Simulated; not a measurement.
# Sc10Pb6, a composed functional: a self-consistent calculation at fixed positions

Program: an electronic-structure code (development build), plane waves with its own PAW datasets. The cell is disordered. It was generated, and needn't be a real material.

## Input

Lengths are in Å, energies in eV and positions fractional. Keys for the starting density, mixing and convergence are left out.

```yaml
crystal:
  lattice:
    - [7.808989, -1.490204, 0.546806]
    - [-0.364009, 7.829937, 0.406906]
    - [-0.162836, -0.030987, 6.900486]
  atoms:
    - { symbol: Sc, position: [0.49392, 0.665973, 0.542837] }
    - { symbol: Sc, position: [0.140844, 0.059091, 0.931633] }
    - { symbol: Sc, position: [0.315795, 0.277985, 0.305281] }
    - { symbol: Sc, position: [0.499239, 0.360451, 0.886885] }
    - { symbol: Pb, position: [0.398921, 0.64716, 0.091858] }
    - { symbol: Pb, position: [0.005795, 0.082281, 0.54261] }
    - { symbol: Pb, position: [0.193646, 0.387651, 0.680316] }
    - { symbol: Pb, position: [0.715785, 0.76243, 0.872121] }
    - { symbol: Pb, position: [0.832731, 0.863947, 0.283485] }
    - { symbol: Pb, position: [0.253617, 0.89277, 0.282225] }
    - { symbol: Sc, position: [0.492087, 0.03944, 0.649767] }
    - { symbol: Sc, position: [0.688738, 0.498669, 0.241412] }
    - { symbol: Sc, position: [0.824673, 0.365351, 0.619833] }
    - { symbol: Sc, position: [0.055018, 0.671307, 0.833035] }
    - { symbol: Sc, position: [0.990494, 0.342687, 0.120522] }
    - { symbol: Sc, position: [0.611118, 0.101138, 0.18512] }
kpoints:
  mp_grid: { grid: [3, 3, 3], shift: [0.0, 0.0, 0.0] }
magnetization:
  spin_polarized: false
scf:
  occupations: { method: fermi_dirac, width: 0.0788 }
  lower_state_search: "off"
hamiltonian:
  pseudopotentials: { kind: paw }
  xc: { exchange: { rpw86: 0.71, b88: 0.29 }, correlation: vwn5 }
basis:
  ecutwfc: 420
```

## Result

- Free energy: -94192.4989 eV per cell, -5887.0312 eV per atom (its zero depends on the PAW datasets)
- Energy extrapolated to zero smearing: -94192.2633 eV per cell
- Valence electrons: 194
- k-points at the start of the run: 14
- Spin: not polarised

Electrons near each atom are the smooth valence density's integral over a sphere (radii in Å: Sc 1.40, Pb 1.40). The spheres may overlap, only waves up to 11 Å⁻¹ are summed, and the values aren't ionic charges.

| Atom | Electrons |
|---|---|
| Sc 1 | 9.56 |
| Sc 2 | 9.61 |
| Sc 3 | 9.65 |
| Sc 4 | 9.64 |
| Pb 5 | 12.29 |
| Pb 6 | 12.33 |
| Pb 7 | 12.41 |
| Pb 8 | 12.26 |
| Pb 9 | 12.25 |
| Pb 10 | 12.24 |
| Sc 11 | 9.46 |
| Sc 12 | 9.67 |
| Sc 13 | 9.51 |
| Sc 14 | 9.52 |
| Sc 15 | 9.51 |
| Sc 16 | 9.55 |

Long-wave Fourier components of the smooth valence density, as its integral over the cell times exp(-iG·r), in electrons:

| h k l | d, Å | Re | Im |
|---|---|---|---|
| 1 0 0 | 7.745 | -5.09 | -5.07 |
| 0 1 0 | 7.627 | -0.13 | -2.50 |
| 0 0 1 | 6.882 | 3.74 | -6.09 |
| 1 -1 0 | 6.198 | 21.3 | 7.17 |
| 1 0 1 | 5.302 | -1.09 | 8.35 |
| 0 1 1 | 5.271 | -5.16 | -1.23 |
| 1 0 -1 | 5.000 | -7.67 | -8.32 |
| 0 1 -1 | 4.962 | -14.6 | 21.2 |
| 1 1 0 | 4.898 | -1.48 | -12.2 |
| 1 -1 -1 | 4.610 | 5.73 | -7.08 |
| 1 -1 1 | 4.601 | -4.31 | -7.09 |
| 1 1 1 | 4.142 | -6.37 | -4.72 |
| 2 0 0 | 3.872 | 3.13 | -4.31 |
| 1 1 -1 | 3.854 | 3.59 | 19.9 |

This state isn't known to be the ground state.
